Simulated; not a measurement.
# YbSb, HSE06: a self-consistent calculation at fixed positions

Program: an electronic-structure code (development build), plane waves with its own PAW datasets. The cell matches entry 9008773 of the Crystallography Open Database, at 1.040 times its volume per atom.

## Input

Lengths are in Å, energies in eV and positions fractional. Keys for the starting density, mixing and convergence are left out.

```yaml
crystal:
  lattice:
    - [0.0, 3.000093, 3.000093]
    - [3.000093, 0.0, 3.000093]
    - [3.000093, 3.000093, 0.0]
  atoms:
    - { symbol: Yb, position: [0.0, 0.0, 0.0], spin: 1.0 }
    - { symbol: Sb, position: [0.5, 0.5, 0.5] }
kpoints:
  mp_grid: { grid: [5, 5, 5], shift: [0, 0, 0] }
magnetization:
  spin_polarized: true
scf:
  occupations: { method: cold, width: 0.0151 }
hamiltonian:
  pseudopotentials: { kind: paw }
  xc: hse06
basis:
  ecutwfc: 420
```

## Result

- Free energy: -20284.2787 eV per cell, -10142.1394 eV per atom (its zero depends on the PAW datasets)
- Energy extrapolated to zero smearing: -20284.2787 eV per cell
- Valence electrons: 39
- k-points at the start of the run: 10
- Spin: collinear
- Total spin moment of the cell: about 1.0 μB

Electrons near each atom are the smooth valence density's integral over a sphere (radii in Å: Yb 1.40, Sb 1.40). The spheres may overlap, only waves up to 11 Å⁻¹ are summed, and the values aren't ionic charges. The spin moments are the program's own, from other spheres that don't overlap.

| Atom | Electrons | Spin moment, μB |
|---|---|---|
| Yb 1 | 21.84 | 0.98 |
| Sb 2 | 13.42 | 0.00 |

Long-wave Fourier components of the smooth valence density, as its integral over the cell times exp(-iG·r), in electrons:

| h k l | d, Å | Re | Im |
|---|---|---|---|
| 0 0 1 | 3.464 | 7.51 | 0.00 |
| 0 1 0 | 3.464 | 7.51 | 0.00 |
| 1 0 0 | 3.464 | 7.51 | 0.00 |
| 1 1 1 | 3.464 | 7.51 | 0.00 |
| 0 1 1 | 3.000 | 25.1 | 0.00 |
| 1 0 1 | 3.000 | 25.1 | 0.00 |
| 1 1 0 | 3.000 | 25.1 | 0.00 |
| 1 2 1 | 2.121 | 18.7 | 0.00 |
| 2 1 1 | 2.121 | 18.7 | 0.00 |
| 0 1 -1 | 2.121 | 18.7 | 0.00 |
| 1 0 -1 | 2.121 | 18.7 | 0.00 |
| 1 1 2 | 2.121 | 18.7 | 0.00 |
| 1 -1 0 | 2.121 | 18.7 | 0.00 |
| 1 2 2 | 1.809 | 5.39 | 0.00 |

This state isn't known to be the ground state.
